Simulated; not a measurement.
# S6Cu2, r2SCAN: a self-consistent calculation at fixed positions

Program: an electronic-structure code (development build), plane waves with its own PAW datasets. The cell is a known structure type with other elements put in, at an estimated volume. It was generated, and needn't be a real material.

## Input

Lengths are in Å, energies in eV and positions fractional. Keys for the starting density, mixing and convergence are left out.

```yaml
crystal:
  lattice:
    - [6.48940812, 0.0, 0.0]
    - [-3.24470457, 5.61999431, 0.0]
    - [-3.24470457, 1.87332737, 5.43077455]
  atoms:
    - { symbol: S, position: [0.8103, 0.75, 0.75], spin: 0.0 }
    - { symbol: S, position: [0.25, 0.3103, 0.75], spin: 0.0 }
    - { symbol: S, position: [0.6897, 0.1897, 0.75], spin: 0.0 }
    - { symbol: S, position: [0.1897, 0.25, 0.25], spin: 0.0 }
    - { symbol: S, position: [0.75, 0.6897, 0.25], spin: 0.0 }
    - { symbol: S, position: [0.3103, 0.8103, 0.25], spin: 0.0 }
    - { symbol: Cu, position: [0.0, 0.0, 0.0], spin: 1.0 }
    - { symbol: Cu, position: [0.5, 0.5, 0.5], spin: 1.0 }
kpoints:
  mp_grid: { grid: [4, 4, 4], shift: [0.0, 0.0, 0.0] }
magnetization:
  spin_polarized: true
scf:
  occupations: { method: fermi_dirac }
hamiltonian:
  pseudopotentials: { kind: paw }
  xc: r2scan
basis:
  ecutwfc: 500
```

## Result

- Free energy: -18690.4377 eV per cell, -2336.3047 eV per atom (its zero depends on the PAW datasets)
- Energy extrapolated to zero smearing: -18690.3319 eV per cell
- Valence electrons: 74
- k-points at the start of the run: 13
- Spin: collinear
- Total spin moment of the cell: about -5.6 μB

Electrons near each atom are the smooth valence density's integral over a sphere (radii in Å: S 1.32, Cu 1.40). The spheres may overlap, only waves up to 11 Å⁻¹ are summed, and the values aren't ionic charges. The spin moments are the program's own, from other spheres that don't overlap.

| Atom | Electrons | Spin moment, μB |
|---|---|---|
| S 1 | 5.00 | -0.63 |
| S 2 | 5.00 | -0.63 |
| S 3 | 5.00 | -0.63 |
| S 4 | 5.00 | -0.63 |
| S 5 | 5.00 | -0.63 |
| S 6 | 5.00 | -0.63 |
| Cu 7 | 18.79 | -0.03 |
| Cu 8 | 18.79 | -0.03 |

Long-wave Fourier components of the smooth valence density, as its integral over the cell times exp(-iG·r), in electrons:

| h k l | d, Å | Re | Im |
|---|---|---|---|
| 0 1 1 | 4.626 | 40.3 | 0.00 |
| 1 0 -1 | 4.626 | 40.3 | 0.00 |
| 1 -1 0 | 4.626 | 40.3 | 0.00 |
| 0 1 -1 | 3.298 | 25.0 | 0.00 |
| 1 0 1 | 3.298 | 25.0 | 0.00 |
| 1 -1 -2 | 3.298 | 25.0 | 0.00 |
| 1 1 0 | 3.245 | 23.4 | 0.00 |
| 1 -2 -1 | 3.245 | 23.4 | 0.00 |
| 2 -1 -1 | 3.245 | 23.4 | 0.00 |
| 1 1 1 | 2.785 | -6.20 | 0.00 |
| 1 1 -1 | 2.785 | 6.20 | 0.00 |
| 2 -1 0 | 2.785 | 6.20 | 0.00 |
| 1 -2 0 | 2.785 | -6.20 | 0.00 |
| 1 -2 -2 | 2.785 | 6.20 | 0.00 |

This state isn't known to be the ground state.
